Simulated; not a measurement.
# Ga4Au4Ca3, a composed functional: a self-consistent calculation at fixed positions

Program: an electronic-structure code (development build), plane waves with its own PAW datasets. The cell is a crystal's, with a point defect. It was generated, and needn't be a real material.

## Input

Lengths are in Å, energies in eV and positions fractional. Keys for the starting density, mixing and convergence are left out.

```yaml
crystal:
  lattice:
    - [7.082187, 0.002178, 0.012223]
    - [0.001358, 4.440435, 0.013518]
    - [0.01298, 0.023015, 7.551546]
  atoms:
    - { symbol: Ga, position: [0.174362, 0.244228, 0.071994] }
    - { symbol: Ga, position: [0.326719, 0.755086, 0.57769] }
    - { symbol: Ga, position: [0.680852, 0.255105, 0.417244] }
    - { symbol: Ga, position: [0.81769, 0.758719, 0.916619] }
    - { symbol: Au, position: [0.288994, 0.244797, 0.411646] }
    - { symbol: Au, position: [0.209166, 0.753837, 0.908302] }
    - { symbol: Au, position: [0.789741, 0.257878, 0.096908] }
    - { symbol: Au, position: [0.705221, 0.757934, 0.590366] }
    - { symbol: Ca, position: [0.996265, 0.249764, 0.696871] }
    - { symbol: Ca, position: [0.508054, 0.272287, 0.795685] }
    - { symbol: Ca, position: [0.992403, 0.744281, 0.298577] }
kpoints:
  mp_grid: { grid: [3, 4, 3], shift: [0.0, 0.0, 0.5] }
magnetization:
  spin_polarized: false
scf:
  occupations: { method: fermi_dirac }
  lower_state_search: "off"
hamiltonian:
  pseudopotentials: { kind: paw }
  xc: { exchange: r2scan, correlation: pbe }
basis:
  ecutwfc: 500
```

## Result

- Free energy: -73275.9158 eV per cell, -6661.4469 eV per atom (its zero depends on the PAW datasets)
- Energy extrapolated to zero smearing: -73275.8224 eV per cell
- Valence electrons: 158
- k-points at the start of the run: 19
- Spin: not polarised

Electrons near each atom are the smooth valence density's integral over a sphere (radii in Å: Ga 1.40, Au 1.40, Ca 1.40). The spheres may overlap, only waves up to 11 Å⁻¹ are summed, and the values aren't ionic charges.

| Atom | Electrons |
|---|---|
| Ga 1 | 12.11 |
| Ga 2 | 12.15 |
| Ga 3 | 12.11 |
| Ga 4 | 12.11 |
| Au 5 | 17.96 |
| Au 6 | 18.01 |
| Au 7 | 18.01 |
| Au 8 | 18.07 |
| Ca 9 | 8.51 |
| Ca 10 | 8.52 |
| Ca 11 | 8.51 |

Long-wave Fourier components of the smooth valence density, as its integral over the cell times exp(-iG·r), in electrons:

| h k l | d, Å | Re | Im |
|---|---|---|---|
| 0 0 1 | 7.551 | -3.46 | 8.49 |
| 1 0 0 | 7.082 | 8.14 | 1.44 |
| 1 0 1 | 5.175 | 24.9 | -8.17 |
| 1 0 -1 | 5.157 | 23.0 | 7.64 |
| 0 1 0 | 4.440 | 0.57 | -7.15 |
| 0 1 1 | 3.838 | -31.5 | -1.31 |
| 0 1 -1 | 3.817 | 30.1 | -2.28 |
| 0 0 2 | 3.776 | 28.3 | 3.85 |
| 1 1 0 | 3.763 | 0.90 | 3.89 |
| 1 -1 0 | 3.761 | 0.50 | -6.35 |
| 2 0 0 | 3.541 | -51.8 | -0.78 |
| 1 1 1 | 3.377 | 17.0 | 2.28 |
| 1 -1 -1 | 3.371 | -3.65 | -4.27 |
| 1 -1 1 | 3.362 | -17.5 | -0.82 |

This state isn't known to be the ground state.
